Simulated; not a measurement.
# B8Mo2Th2, a composed functional: a self-consistent calculation at fixed positions

Program: an electronic-structure code (development build), plane waves with its own PAW datasets. The cell is strained, with displaced atoms. It was generated, and needn't be a real material.

## Input

Lengths are in Å, energies in eV and positions fractional. Keys for the starting density, mixing and convergence are left out.

```yaml
crystal:
  lattice:
    - [3.70044, 5.08493, 0.132426]
    - [3.538714, -4.959659, -0.151166]
    - [0.009446, -0.110729, -3.807457]
  atoms:
    - { symbol: B, position: [0.379938, 0.373095, 0.478132] }
    - { symbol: B, position: [0.623433, 0.629497, 0.499965] }
    - { symbol: Mo, position: [0.191685, 0.174573, 0.024821] }
    - { symbol: Mo, position: [0.817137, 0.826249, 0.997659] }
    - { symbol: B, position: [0.100075, 0.885086, 0.522993] }
    - { symbol: B, position: [0.89952, 0.086895, 0.507191] }
    - { symbol: B, position: [0.394021, 0.071774, 0.511871] }
    - { symbol: B, position: [0.608102, 0.929125, 0.481866] }
    - { symbol: B, position: [0.073066, 0.390586, 0.49098] }
    - { symbol: B, position: [0.927855, 0.611638, 0.537265] }
    - { symbol: Th, position: [0.31148, 0.698245, 0.003056] }
    - { symbol: Th, position: [0.721542, 0.325812, 0.028495] }
kpoints:
  mp_grid: { grid: [3, 3, 5], shift: [0.5, 0.5, 0.5] }
magnetization:
  spin_polarized: false
scf:
  occupations: { method: fermi_dirac }
  lower_state_search: "off"
hamiltonian:
  pseudopotentials: { kind: paw }
  xc: { exchange: rpw86, correlation: none }
basis:
  ecutwfc: 420
```

## Result

- Free energy: -37459.8676 eV per cell, -3121.6556 eV per atom (its zero depends on the PAW datasets)
- Energy extrapolated to zero smearing: -37459.7716 eV per cell
- Valence electrons: 76
- k-points at the start of the run: 23
- Spin: not polarised

Electrons near each atom are the smooth valence density's integral over a sphere (radii in Å: B 1.15, Mo 1.40, Th 1.40). The spheres may overlap, only waves up to 11 Å⁻¹ are summed, and the values aren't ionic charges.

| Atom | Electrons |
|---|---|
| B 1 | 3.18 |
| B 2 | 3.19 |
| Mo 3 | 12.85 |
| Mo 4 | 12.93 |
| B 5 | 3.23 |
| B 6 | 3.17 |
| B 7 | 3.15 |
| B 8 | 3.22 |
| B 9 | 3.10 |
| B 10 | 3.27 |
| Th 11 | 8.76 |
| Th 12 | 8.75 |

Long-wave Fourier components of the smooth valence density, as its integral over the cell times exp(-iG·r), in electrons:

| h k l | d, Å | Re | Im |
|---|---|---|---|
| 1 0 0 | 5.964 | 5.23 | 0.32 |
| 0 1 0 | 5.776 | 5.23 | 0.89 |
| 1 -1 0 | 5.014 | 12.2 | -0.34 |
| 0 0 1 | 3.803 | 15.2 | -2.15 |
| 1 1 0 | 3.618 | -4.86 | -1.17 |
| 1 0 -1 | 3.249 | 4.00 | -0.43 |
| 0 1 1 | 3.234 | 1.01 | 0.15 |
| 1 0 1 | 3.165 | 2.57 | 0.55 |
| 0 1 -1 | 3.122 | 5.67 | 0.18 |
| 1 -1 -1 | 3.117 | 7.89 | 0.59 |
| 2 -1 0 | 3.074 | 7.51 | -1.03 |
| 1 -2 0 | 2.996 | 11.1 | 0.29 |
| 2 0 0 | 2.982 | -13.6 | 1.94 |
| 1 -1 1 | 2.950 | 8.40 | -0.83 |

This state isn't known to be the ground state.
